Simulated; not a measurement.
# Co2Sb2S2, PBE: a self-consistent calculation at fixed positions

Program: an electronic-structure code (development build), plane waves with its own PAW datasets. The cell is disordered. It was generated, and needn't be a real material.

## Input

Lengths are in Å, energies in eV and positions fractional. Keys for the starting density, mixing and convergence are left out.

```yaml
crystal:
  lattice:
    - [4.582065, 0.161937, 0.434169]
    - [0.568784, 4.8746, -0.266333]
    - [-0.585759, 0.315413, 4.672756]
  atoms:
    - { symbol: Co, position: [0.328027, 0.563476, 0.628991] }
    - { symbol: Co, position: [0.076394, 0.121646, 0.565455] }
    - { symbol: Sb, position: [0.08962, 0.793609, 0.100196] }
    - { symbol: Sb, position: [0.59226, 0.386313, 0.139846] }
    - { symbol: S, position: [0.560191, 0.924516, 0.897298] }
    - { symbol: S, position: [0.802852, 0.68683, 0.524276] }
kpoints:
  mp_grid: { grid: [4, 4, 4], shift: [0.0, 0.0, 0.5] }
magnetization:
  spin_polarized: false
scf:
  occupations: { method: fermi_dirac }
  lower_state_search: "off"
hamiltonian:
  pseudopotentials: { kind: paw }
  xc: pbe
basis:
  ecutwfc: 420
```

## Result

- Free energy: -25020.9065 eV per cell, -4170.1511 eV per atom (its zero depends on the PAW datasets)
- Energy extrapolated to zero smearing: -25020.7859 eV per cell
- Valence electrons: 76
- k-points at the start of the run: 32
- Spin: not polarised

Electrons near each atom are the smooth valence density's integral over a sphere (radii in Å: Co 1.39, Sb 1.40, S 1.32). The spheres may overlap, only waves up to 11 Å⁻¹ are summed, and the values aren't ionic charges.

| Atom | Electrons |
|---|---|
| Co 1 | 16.68 |
| Co 2 | 16.22 |
| Sb 3 | 13.24 |
| Sb 4 | 13.14 |
| S 5 | 5.52 |
| S 6 | 5.50 |

Long-wave Fourier components of the smooth valence density, as its integral over the cell times exp(-iG·r), in electrons:

| h k l | d, Å | Re | Im |
|---|---|---|---|
| 0 1 0 | 4.863 | -6.55 | 5.02 |
| 0 0 1 | 4.718 | -7.80 | 4.00 |
| 1 0 0 | 4.555 | 3.71 | -14.3 |
| 1 1 0 | 3.595 | 25.8 | 3.28 |
| 0 1 1 | 3.390 | -0.28 | 7.17 |
| 0 1 -1 | 3.382 | 1.17 | 6.25 |
| 1 0 -1 | 3.324 | -19.0 | 11.0 |
| 1 0 1 | 3.232 | 2.69 | 10.9 |
| 1 -1 0 | 3.107 | 13.6 | -0.84 |
| 1 1 -1 | 2.888 | -2.63 | 14.2 |
| 1 1 1 | 2.832 | 3.97 | 7.14 |
| 1 -1 -1 | 2.620 | 6.62 | -23.6 |
| 1 -1 1 | 2.571 | -33.9 | -14.9 |
| 0 2 0 | 2.432 | 2.96 | -7.93 |

This state isn't known to be the ground state.
